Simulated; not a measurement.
# Cu2Bi2Ba2, a composed functional: a self-consistent calculation at fixed positions

Program: an electronic-structure code (development build), plane waves with its own PAW datasets. The cell matches entry 1527798 of the Crystallography Open Database, at 1.038 times its volume per atom.

## Input

Lengths are in Å, energies in eV and positions fractional. Keys for the starting density, mixing and convergence are left out.

```yaml
crystal:
  lattice:
    - [4.78552483, 0.0, 0.0]
    - [-2.39276242, 4.14439007, 0.0]
    - [0.0, 0.0, 9.55687333]
  atoms:
    - { symbol: Cu, position: [0.3333, 0.6667, 0.75], spin: 1.0 }
    - { symbol: Cu, position: [0.6666, 0.3333, 0.25], spin: 1.0 }
    - { symbol: Bi, position: [0.3333, 0.6667, 0.25] }
    - { symbol: Bi, position: [0.6666, 0.3333, 0.75] }
    - { symbol: Ba, position: [0.0, 0.0, 0.0] }
    - { symbol: Ba, position: [0.0, 0.0, 0.5] }
kpoints:
  mp_grid: { grid: [3, 3, 1], shift: [0, 0, 0] }
magnetization:
  spin_polarized: true
scf:
  occupations: { method: gaussian, width: 0.1025 }
hamiltonian:
  pseudopotentials: { kind: paw }
  xc: { preset: r2scan0, exx: 0.22 }
basis:
  ecutwfc: 500
```

## Result

The hybrid ran on the mesh above. Its free energy and density were then corrected to a 4×4×2 mesh, by adding the change that an r2SCAN run showed between the two meshes.

- Free energy: -50010.1900 eV per cell, -8335.0317 eV per atom (its zero depends on the PAW datasets)
- Valence electrons: 88
- k-points at the start of the run: 4
- Spin: collinear, with every site's spin moment under 0.01 μB

Electrons near each atom are the smooth valence density's integral over a sphere (radii in Å: Cu 1.40, Bi 1.40, Ba 1.40). The spheres may overlap, only waves up to 11 Å⁻¹ are summed, and the values aren't ionic charges.

| Atom | Electrons |
|---|---|
| Cu 1 | 18.38 |
| Cu 2 | 18.38 |
| Bi 3 | 13.02 |
| Bi 4 | 13.02 |
| Ba 5 | 7.34 |
| Ba 6 | 7.34 |

Long-wave Fourier components of the smooth valence density, as the integral over the cell of the density times exp(-iG·r), in electrons:

| h k l | d, Å | Re | Im |
|---|---|---|---|
| 0 0 2 | 4.778 | -44.7 | 0.00 |
| 0 1 0 | 4.144 | -16.3 | 0.00 |
| 1 0 0 | 4.144 | -16.3 | -0.01 |
| 1 -1 0 | 4.144 | -16.3 | -0.01 |
| 0 1 1 | 3.802 | -10.5 | 0.00 |
| 0 1 -1 | 3.802 | 10.5 | 0.00 |
| 1 0 1 | 3.802 | 10.5 | 0.00 |
| 1 0 -1 | 3.802 | -10.5 | 0.00 |
| 1 -1 1 | 3.802 | -10.5 | 0.00 |
| 1 -1 -1 | 3.802 | 10.5 | 0.00 |
| 0 1 2 | 3.131 | 30.5 | 0.00 |
| 0 1 -2 | 3.131 | 30.5 | 0.00 |
| 1 0 2 | 3.131 | 30.6 | 0.01 |
| 1 0 -2 | 3.131 | 30.6 | 0.01 |

This state isn't known to be the ground state.
